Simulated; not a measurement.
# CoO2H, revPBE0: a self-consistent calculation at fixed positions

Program: an electronic-structure code (development build), plane waves with its own PAW datasets. The cell is strained, with displaced atoms. It was generated, and needn't be a real material.

## Input

Lengths are in Å, energies in eV and positions fractional. Keys for the starting density, mixing and convergence are left out.

```yaml
crystal:
  lattice:
    - [2.942159, 0.035995, -0.010823]
    - [-1.439907, 2.48631, -0.067235]
    - [-1.47757, 0.685938, 4.423752]
  atoms:
    - { symbol: Co, position: [0.995394, 0.014369, 0.995942], spin: 3.0 }
    - { symbol: O, position: [0.414248, 0.601352, 0.208934] }
    - { symbol: O, position: [0.609053, 0.396883, 0.782836] }
    - { symbol: H, position: [0.497089, 0.498545, 0.484817] }
kpoints:
  mp_grid: { grid: [4, 4, 2], shift: [0, 0, 0] }
magnetization:
  spin_polarized: true
scf:
  occupations: { method: fermi_dirac, width: 0.1421 }
hamiltonian:
  pseudopotentials: { kind: paw }
  xc: revpbe0
basis:
  ecutwfc: 420
```

## Result

The hybrid ran on the mesh above. Its free energy and density were then corrected to a 7×7×4 mesh, by adding the change that a revPBE run showed between the two meshes.

- Free energy: -6278.9747 eV per cell, -1569.7437 eV per atom (its zero depends on the PAW datasets)
- Valence electrons: 30
- k-points at the start of the run: 20
- Spin: collinear, with every site's spin moment under 0.01 μB

Electrons near each atom are the smooth valence density's integral over a sphere (radii in Å: Co 1.39, O 0.95, H 0.66). The spheres may overlap, only waves up to 11 Å⁻¹ are summed, and the values aren't ionic charges.

| Atom | Electrons |
|---|---|
| Co 1 | 17.68 |
| O 2 | 5.81 |
| O 3 | 5.78 |
| H 4 | 0.70 |

Long-wave Fourier components of the smooth valence density, as the integral over the cell of the density times exp(-iG·r), in electrons:

| h k l | d, Å | Re | Im |
|---|---|---|---|
| 0 0 1 | 4.437 | 16.1 | 0.37 |
| 1 0 0 | 2.500 | 4.46 | 0.79 |
| 0 1 0 | 2.484 | 4.53 | -1.05 |
| 1 -1 -1 | 2.455 | 4.15 | 1.76 |
| 1 0 -1 | 2.421 | 14.2 | -0.28 |
| 1 -1 0 | 2.366 | 13.4 | 1.10 |
| 0 1 1 | 2.297 | 13.8 | -0.55 |
| 0 0 2 | 2.218 | 4.49 | 0.27 |
| 0 1 -1 | 2.057 | 5.22 | -1.08 |
| 1 0 1 | 1.996 | 5.32 | 0.78 |
| 1 -1 -2 | 1.981 | 5.59 | 1.15 |
| 1 0 -2 | 1.880 | 14.2 | -0.82 |
| 1 -1 1 | 1.848 | 13.8 | 0.97 |
| 0 1 2 | 1.772 | 13.1 | -0.11 |

This state isn't known to be the ground state. A hybrid can settle in a wrong state on a partly filled d or f shell, so these values are doubtful.
